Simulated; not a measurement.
# Zr3O12Ba4, r2SCAN +U: a self-consistent calculation at fixed positions

Program: an electronic-structure code (development build), plane waves with its own PAW datasets. The cell is a crystal's, with a point defect. It was generated, and needn't be a real material.

## Input

Lengths are in Å, energies in eV and positions fractional. Keys for the starting density, mixing and convergence are left out.

```yaml
crystal:
  lattice:
    - [4.24978564, 4.24978564, 0.0]
    - [-4.24978564, 4.24978564, 0.0]
    - [0.0, 0.0, 8.49957128]
  atoms:
    - { symbol: Zr, position: [0.0, 0.0, 0.5] }
    - { symbol: Zr, position: [0.5, 0.5, 0.0] }
    - { symbol: Zr, position: [0.5, 0.5, 0.5] }
    - { symbol: O, position: [0.259892165, 0.740107835, 0.0], spin: 1.0 }
    - { symbol: O, position: [0.25, 0.75, 0.5] }
    - { symbol: O, position: [0.740107835, 0.259892165, 0.0], spin: 1.0 }
    - { symbol: O, position: [0.75, 0.25, 0.5] }
    - { symbol: O, position: [0.259892165, 0.259892165, 0.0] }
    - { symbol: O, position: [0.25, 0.25, 0.5] }
    - { symbol: O, position: [0.740107835, 0.740107835, 0.0] }
    - { symbol: O, position: [0.75, 0.75, 0.5] }
    - { symbol: O, position: [0.0, 0.0, 0.259892165] }
    - { symbol: O, position: [0.0, 0.0, 0.740107835] }
    - { symbol: O, position: [0.5, 0.5, 0.25] }
    - { symbol: O, position: [0.5, 0.5, 0.75] }
    - { symbol: Ba, position: [0.5, 0.0, 0.25] }
    - { symbol: Ba, position: [0.5, 0.0, 0.75] }
    - { symbol: Ba, position: [0.0, 0.5, 0.25] }
    - { symbol: Ba, position: [0.0, 0.5, 0.75] }
kpoints:
  mp_grid: { grid: [3, 3, 2], shift: [0.5, 0.5, 0.0] }
magnetization:
  spin_polarized: true
scf:
  occupations: { method: fermi_dirac, width: 0.0314 }
hamiltonian:
  pseudopotentials: { kind: paw }
  xc: r2scan
  hubbard:
    projectors: all-electron-ortho-atomic
    sites: [{ species: O, l: p, u_eff: 7.28 }]
basis:
  ecutwfc: 500
total_charge: -2
```

## Result

- Free energy: -43245.3263 eV per cell, -2276.0698 eV per atom (its zero depends on the PAW datasets)
- Energy extrapolated to zero smearing: -43245.3263 eV per cell
- Valence electrons: 150
- k-points at the start of the run: 10 (the crystal's symmetry wasn't imposed)
- Spin: collinear
- Total spin moment of the cell: about 2.0 μB

Electrons near each atom are the smooth valence density's integral over a sphere (radii in Å: Zr 1.40, O 0.95, Ba 1.40). The spheres may overlap, only waves up to 11 Å⁻¹ are summed, and the values aren't ionic charges. The spin moments are the program's own, from other spheres that don't overlap.

| Atom | Electrons | Spin moment, μB |
|---|---|---|
| Zr 1 | 10.33 | 0.00 |
| Zr 2 | 10.48 | -0.01 |
| Zr 3 | 10.13 | 0.00 |
| O 4 | 5.73 | 0.14 |
| O 5 | 5.86 | 0.00 |
| O 6 | 5.54 | 0.78 |
| O 7 | 5.86 | 0.00 |
| O 8 | 5.73 | 0.14 |
| O 9 | 5.86 | 0.00 |
| O 10 | 5.54 | 0.78 |
| O 11 | 5.86 | 0.00 |
| O 12 | 5.77 | 0.01 |
| O 13 | 5.77 | 0.01 |
| O 14 | 5.86 | 0.00 |
| O 15 | 5.86 | 0.00 |
| Ba 16 | 7.34 | 0.00 |
| Ba 17 | 7.34 | 0.00 |
| Ba 18 | 7.34 | 0.00 |
| Ba 19 | 7.34 | 0.00 |

Long-wave Fourier components of the smooth valence density, as its integral over the cell times exp(-iG·r), in electrons:

| h k l | d, Å | Re | Im |
|---|---|---|---|
| 0 0 1 | 8.500 | -11.3 | 0.00 |
| 0 1 0 | 6.010 | -10.5 | 0.00 |
| 1 0 0 | 6.010 | -10.5 | -0.48 |
| 0 1 1 | 4.907 | -10.6 | 0.00 |
| 0 1 -1 | 4.907 | -10.6 | 0.00 |
| 1 0 1 | 4.907 | -10.6 | -0.57 |
| 1 0 -1 | 4.907 | -10.6 | -0.57 |
| 0 0 2 | 4.250 | 22.8 | 0.00 |
| 1 1 0 | 4.250 | 23.5 | 0.00 |
| 1 -1 0 | 4.250 | 23.5 | 0.00 |
| 1 1 1 | 3.801 | -7.68 | 0.00 |
| 1 1 -1 | 3.801 | -7.68 | 0.00 |
| 1 -1 1 | 3.801 | -7.68 | 0.00 |
| 1 -1 -1 | 3.801 | -7.68 | 0.00 |

This state isn't known to be the ground state.
